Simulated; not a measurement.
# AsYbPd, PBE: a self-consistent calculation at fixed positions

Program: an electronic-structure code (development build), plane waves with its own PAW datasets. The cell is a known structure type with other elements put in, at an estimated volume. It was generated, and needn't be a real material.

## Input

Lengths are in Å, energies in eV and positions fractional. Keys for the starting density, mixing and convergence are left out.

```yaml
crystal:
  lattice:
    - [0.0, 3.1466461, 3.1466461]
    - [3.1466461, 0.0, 3.1466461]
    - [3.1466461, 3.1466461, 0.0]
  atoms:
    - { symbol: As, position: [0.5, 0.5, 0.5] }
    - { symbol: Yb, position: [0.0, 0.0, 0.0] }
    - { symbol: Pd, position: [0.25, 0.25, 0.25] }
kpoints:
  mp_grid: { grid: [5, 5, 5], shift: [0.0, 0.0, 0.0] }
magnetization:
  spin_polarized: false
scf:
  occupations: { method: fermi_dirac, width: 0.0369 }
  lower_state_search: "off"
hamiltonian:
  pseudopotentials: { kind: paw }
  xc: pbe
basis:
  ecutwfc: 420
```

## Result

- Free energy: -25626.4358 eV per cell, -8542.1453 eV per atom (its zero depends on the PAW datasets)
- Energy extrapolated to zero smearing: -25626.4176 eV per cell
- Valence electrons: 57
- k-points at the start of the run: 10
- Spin: not polarised

Electrons near each atom are the smooth valence density's integral over a sphere (radii in Å: As 1.40, Yb 1.40, Pd 1.40). The spheres may overlap, only waves up to 11 Å⁻¹ are summed, and the values aren't ionic charges.

| Atom | Electrons |
|---|---|
| As 1 | 14.09 |
| Yb 2 | 22.20 |
| Pd 3 | 17.50 |

Long-wave Fourier components of the smooth valence density, as the integral over the cell of the density times exp(-iG·r), in electrons:

| h k l | d, Å | Re | Im |
|---|---|---|---|
| 0 0 1 | 3.633 | 6.90 | -13.3 |
| 0 1 0 | 3.633 | 6.90 | -13.3 |
| 1 0 0 | 3.633 | 6.90 | -13.3 |
| 1 1 1 | 3.633 | 6.90 | 13.3 |
| 0 1 1 | 3.147 | 15.1 | 0.00 |
| 1 0 1 | 3.147 | 15.1 | 0.00 |
| 1 1 0 | 3.147 | 15.1 | 0.00 |
| 1 2 1 | 2.225 | 29.7 | 0.00 |
| 2 1 1 | 2.225 | 29.7 | 0.00 |
| 0 1 -1 | 2.225 | 29.7 | 0.00 |
| 1 0 -1 | 2.225 | 29.7 | 0.00 |
| 1 1 2 | 2.225 | 29.7 | 0.00 |
| 1 -1 0 | 2.225 | 29.7 | 0.00 |
| 0 1 2 | 1.897 | 4.48 | 6.74 |

This state isn't known to be the ground state.
